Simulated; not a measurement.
# Cd5Au, r2SCAN: a self-consistent calculation at fixed positions

Program: an electronic-structure code (development build), plane waves with its own PAW datasets. The cell is a known structure type with other elements put in, then strained and with its atoms displaced. It was generated, and needn't be a real material.

## Input

Lengths are in Å, energies in eV and positions fractional. Keys for the starting density, mixing and convergence are left out.

```yaml
crystal:
  lattice:
    - [-0.039803, 4.141927, 4.009422]
    - [3.894776, -0.04412, 4.013738]
    - [3.839102, 4.090569, 0.011555]
  atoms:
    - { symbol: Cd, position: [0.621044, 0.623135, 0.625759] }
    - { symbol: Cd, position: [0.12791, 0.667766, 0.61021] }
    - { symbol: Cd, position: [0.633446, 0.64185, 0.12196] }
    - { symbol: Cd, position: [0.593752, 0.197407, 0.566202] }
    - { symbol: Au, position: [0.02882, 0.968671, 0.032435] }
    - { symbol: Cd, position: [0.254502, 0.230708, 0.311481] }
kpoints:
  mp_grid: { grid: [4, 4, 4], shift: [0.5, 0.0, 0.0] }
magnetization:
  spin_polarized: false
scf:
  occupations: { method: methfessel_paxton, width: 0.0521 }
  lower_state_search: "off"
hamiltonian:
  pseudopotentials: { kind: paw }
  xc: r2scan
basis:
  ecutwfc: 500
```

## Result

- Free energy: -54503.2962 eV per cell, -9083.8827 eV per atom (its zero depends on the PAW datasets)
- Energy extrapolated to zero smearing: -54503.2961 eV per cell
- Valence electrons: 119
- k-points at the start of the run: 32
- Spin: not polarised

Electrons near each atom are the smooth valence density's integral over a sphere (radii in Å: Cd 1.40, Au 1.40). The spheres may overlap, only waves up to 11 Å⁻¹ are summed, and the values aren't ionic charges.

| Atom | Electrons |
|---|---|
| Cd 1 | 18.85 |
| Cd 2 | 18.84 |
| Cd 3 | 18.87 |
| Cd 4 | 18.90 |
| Au 5 | 17.70 |
| Cd 6 | 18.64 |

Long-wave Fourier components of the smooth valence density, as its integral over the cell times exp(-iG·r), in electrons:

| h k l | d, Å | Re | Im |
|---|---|---|---|
| 0 1 0 | 4.666 | -8.07 | 9.81 |
| 1 0 0 | 4.659 | -10.8 | 1.69 |
| 1 1 1 | 4.598 | -6.14 | -7.07 |
| 0 0 1 | 4.580 | -18.8 | -0.90 |
| 1 0 1 | 4.137 | 7.22 | 3.39 |
| 1 1 0 | 4.006 | 5.32 | -2.19 |
| 0 1 1 | 3.886 | -0.74 | 4.09 |
| 2 1 1 | 2.881 | 22.4 | -4.77 |
| 0 1 -1 | 2.875 | 25.3 | 17.6 |
| 1 -1 0 | 2.867 | 26.4 | -16.4 |
| 1 1 2 | 2.799 | 18.7 | -6.47 |
| 1 2 1 | 2.795 | 22.6 | -7.13 |
| 1 0 -1 | 2.784 | 22.9 | 5.24 |
| 2 0 1 | 2.490 | 20.0 | 26.7 |

This state isn't known to be the ground state.
